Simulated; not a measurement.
# ClO4Bi2, PBEsol: a self-consistent calculation at fixed positions

Program: an electronic-structure code (development build), plane waves with its own PAW datasets. The cell is a crystal's, with a point defect. It was generated, and needn't be a real material.

## Input

Lengths are in Å, energies in eV and positions fractional. Keys for the starting density, mixing and convergence are left out.

```yaml
crystal:
  lattice:
    - [3.886393, 0.044884, 0.000941]
    - [0.044884, 3.90998, -0.026336]
    - [0.002173, -0.060789, 8.611145]
  atoms:
    - { symbol: Cl, position: [0.018866, 0.980113, 0.492628] }
    - { symbol: O, position: [0.515507, 0.027087, 0.852586] }
    - { symbol: O, position: [0.969423, 0.528953, 0.858279] }
    - { symbol: O, position: [0.535202, 0.004144, 0.151454] }
    - { symbol: O, position: [0.993447, 0.476573, 0.155506] }
    - { symbol: Bi, position: [0.473521, 0.536173, 0.725848] }
    - { symbol: Bi, position: [0.542951, 0.508199, 0.300323] }
kpoints:
  mp_grid: { grid: [5, 5, 2], shift: [0.0, 0.0, 0.5] }
magnetization:
  spin_polarized: false
scf:
  occupations: { method: fermi_dirac, width: 0.017 }
  lower_state_search: "off"
hamiltonian:
  pseudopotentials: { kind: paw }
  xc: pbesol
basis:
  ecutwfc: 420
```

## Result

- Free energy: -27779.3115 eV per cell, -3968.4731 eV per atom (its zero depends on the PAW datasets)
- Energy extrapolated to zero smearing: -27779.3068 eV per cell
- Valence electrons: 61
- k-points at the start of the run: 25
- Spin: not polarised

Electrons near each atom are the smooth valence density's integral over a sphere (radii in Å: Cl 1.28, O 0.95, Bi 1.40). The spheres may overlap, only waves up to 11 Å⁻¹ are summed, and the values aren't ionic charges.

| Atom | Electrons |
|---|---|
| Cl 1 | 6.17 |
| O 2 | 5.38 |
| O 3 | 5.37 |
| O 4 | 5.31 |
| O 5 | 5.35 |
| Bi 6 | 12.70 |
| Bi 7 | 12.65 |

Long-wave Fourier components of the smooth valence density, as its integral over the cell times exp(-iG·r), in electrons:

| h k l | d, Å | Re | Im |
|---|---|---|---|
| 0 0 1 | 8.611 | 1.20 | -0.17 |
| 0 0 2 | 4.305 | -19.4 | 3.86 |
| 0 1 0 | 3.909 | -14.5 | 2.48 |
| 1 0 0 | 3.886 | -14.2 | 3.15 |
| 0 1 -1 | 3.578 | 2.33 | -1.26 |
| 1 0 1 | 3.543 | 3.72 | 0.52 |
| 0 1 1 | 3.541 | -2.17 | -1.59 |
| 1 0 -1 | 3.541 | -3.61 | 2.61 |
| 0 1 -2 | 2.914 | 16.8 | 0.91 |
| 1 0 2 | 2.886 | 14.5 | -3.23 |
| 1 0 -2 | 2.884 | 17.9 | 0.26 |
| 0 1 2 | 2.874 | 15.6 | -3.25 |
| 0 0 3 | 2.870 | -9.65 | -1.51 |
| 1 1 0 | 2.788 | 1.01 | -1.39 |

This state isn't known to be the ground state.
